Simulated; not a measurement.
# Ge2Cu2Lu2, PBE: a self-consistent calculation at fixed positions

Program: an electronic-structure code (development build), plane waves with its own PAW datasets. The cell is a known structure type with other elements put in, at an estimated volume. It was generated, and needn't be a real material.

## Input

Lengths are in Å, energies in eV and positions fractional. Keys for the starting density, mixing and convergence are left out.

```yaml
crystal:
  lattice:
    - [2.089711, 3.619481, 0.0]
    - [-2.089711, 3.619481, 0.0]
    - [0.0, 0.0, 7.124245]
  atoms:
    - { symbol: Ge, position: [0.3333, 0.3334, 0.75] }
    - { symbol: Ge, position: [0.6666, 0.6667, 0.25] }
    - { symbol: Cu, position: [0.3333, 0.3334, 0.25] }
    - { symbol: Cu, position: [0.6666, 0.6667, 0.75] }
    - { symbol: Lu, position: [0.0, 0.0, 0.0] }
    - { symbol: Lu, position: [0.0, 0.0, 0.5] }
kpoints:
  mp_grid: { grid: [5, 5, 3], shift: [0.0, 0.0, 0.5] }
magnetization:
  spin_polarized: false
scf:
  occupations: { method: fermi_dirac, width: 0.0103 }
  lower_state_search: "off"
hamiltonian:
  pseudopotentials: { kind: paw }
  xc: pbe
basis:
  ecutwfc: 420
```

## Result

- Free energy: -51308.8626 eV per cell, -8551.4771 eV per atom (its zero depends on the PAW datasets)
- Energy extrapolated to zero smearing: -51308.8612 eV per cell
- Valence electrons: 116
- k-points at the start of the run: 18
- Spin: not polarised

Electrons near each atom are the smooth valence density's integral over a sphere (radii in Å: Ge 1.40, Cu 1.40, Lu 1.40). The spheres may overlap, only waves up to 11 Å⁻¹ are summed, and the values aren't ionic charges.

| Atom | Electrons |
|---|---|
| Ge 1 | 13.28 |
| Ge 2 | 13.28 |
| Cu 3 | 18.84 |
| Cu 4 | 18.84 |
| Lu 5 | 22.85 |
| Lu 6 | 22.85 |

Long-wave Fourier components of the smooth valence density, as the integral over the cell of the density times exp(-iG·r), in electrons:

| h k l | d, Å | Re | Im |
|---|---|---|---|
| 0 1 0 | 3.619 | 11.4 | 0.01 |
| 1 0 0 | 3.619 | 11.4 | -0.01 |
| 1 1 0 | 3.619 | 11.4 | 0.00 |
| 0 0 2 | 3.562 | -14.9 | 0.00 |
| 0 1 1 | 3.227 | -8.51 | 0.00 |
| 0 1 -1 | 3.227 | 8.51 | 0.00 |
| 1 0 1 | 3.227 | -8.51 | 0.00 |
| 1 0 -1 | 3.227 | 8.51 | 0.00 |
| 1 1 1 | 3.227 | 8.52 | 0.00 |
| 1 1 -1 | 3.227 | -8.52 | 0.00 |
| 0 1 2 | 2.539 | 52.8 | -0.01 |
| 0 1 -2 | 2.539 | 52.8 | -0.01 |
| 1 0 2 | 2.539 | 52.8 | 0.01 |
| 1 0 -2 | 2.539 | 52.8 | 0.01 |

This state isn't known to be the ground state.
